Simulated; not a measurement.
# Zn4S4, PBEsol: a self-consistent calculation at fixed positions

Program: an electronic-structure code (development build), plane waves with its own PAW datasets. The cell matches entry 9013409 of the Crystallography Open Database, at 1.048 times its volume per atom.

## Input

Lengths are in Å, energies in eV and positions fractional. Keys for the starting density, mixing and convergence are left out.

```yaml
crystal:
  lattice:
    - [1.937019, 3.355014, 0.0]
    - [-1.937019, 3.355014, 0.0]
    - [0.0, 0.0, 12.656138]
  atoms:
    - { symbol: Zn, position: [0.0, 0.0, 0.0] }
    - { symbol: Zn, position: [0.0, 0.0, 0.5] }
    - { symbol: Zn, position: [0.33333, 0.33334, 0.25] }
    - { symbol: Zn, position: [0.66666, 0.66667, 0.75] }
    - { symbol: S, position: [0.0, 0.0, 0.1875] }
    - { symbol: S, position: [0.0, 0.0, 0.6875] }
    - { symbol: S, position: [0.33333, 0.33334, 0.4375] }
    - { symbol: S, position: [0.66666, 0.66667, 0.9375] }
kpoints:
  mp_grid: { grid: [5, 5, 2], shift: [0.0, 0.0, 0.5] }
magnetization:
  spin_polarized: false
scf:
  occupations: { method: methfessel_paxton, width: 0.0493 }
  lower_state_search: "off"
hamiltonian:
  pseudopotentials: { kind: paw }
  xc: pbesol
basis:
  ecutwfc: 420
```

## Result

- Free energy: -16669.5661 eV per cell, -2083.6958 eV per atom (its zero depends on the PAW datasets)
- Energy extrapolated to zero smearing: -16669.5661 eV per cell
- Valence electrons: 72
- k-points at the start of the run: 5
- Spin: not polarised

Electrons near each atom are the smooth valence density's integral over a sphere (radii in Å: Zn 1.40, S 1.32). The spheres may overlap, only waves up to 11 Å⁻¹ are summed, and the values aren't ionic charges.

| Atom | Electrons |
|---|---|
| Zn 1 | 11.34 |
| Zn 2 | 11.34 |
| Zn 3 | 11.36 |
| Zn 4 | 11.36 |
| S 5 | 5.39 |
| S 6 | 5.39 |
| S 7 | 5.39 |
| S 8 | 5.39 |

Long-wave Fourier components of the smooth valence density, as its integral over the cell times exp(-iG·r), in electrons:

| h k l | d, Å | Re | Im |
|---|---|---|---|
| 0 1 0 | 3.355 | 12.0 | 0.00 |
| 1 0 0 | 3.355 | 12.0 | 0.00 |
| 1 1 0 | 3.355 | 12.0 | 0.00 |
| 0 1 1 | 3.243 | -17.1 | 4.78 |
| 0 1 -1 | 3.243 | 17.1 | 4.78 |
| 1 0 1 | 3.243 | -17.1 | 4.78 |
| 1 0 -1 | 3.243 | 17.1 | 4.78 |
| 1 1 1 | 3.243 | 17.1 | -4.78 |
| 1 1 -1 | 3.243 | -17.1 | -4.78 |
| 0 0 4 | 3.164 | 34.5 | 11.5 |
| 0 1 2 | 2.964 | 19.6 | -5.46 |
| 0 1 -2 | 2.964 | 19.6 | 5.46 |
| 1 0 2 | 2.964 | 19.6 | -5.46 |
| 1 0 -2 | 2.964 | 19.6 | 5.46 |

This state isn't known to be the ground state.
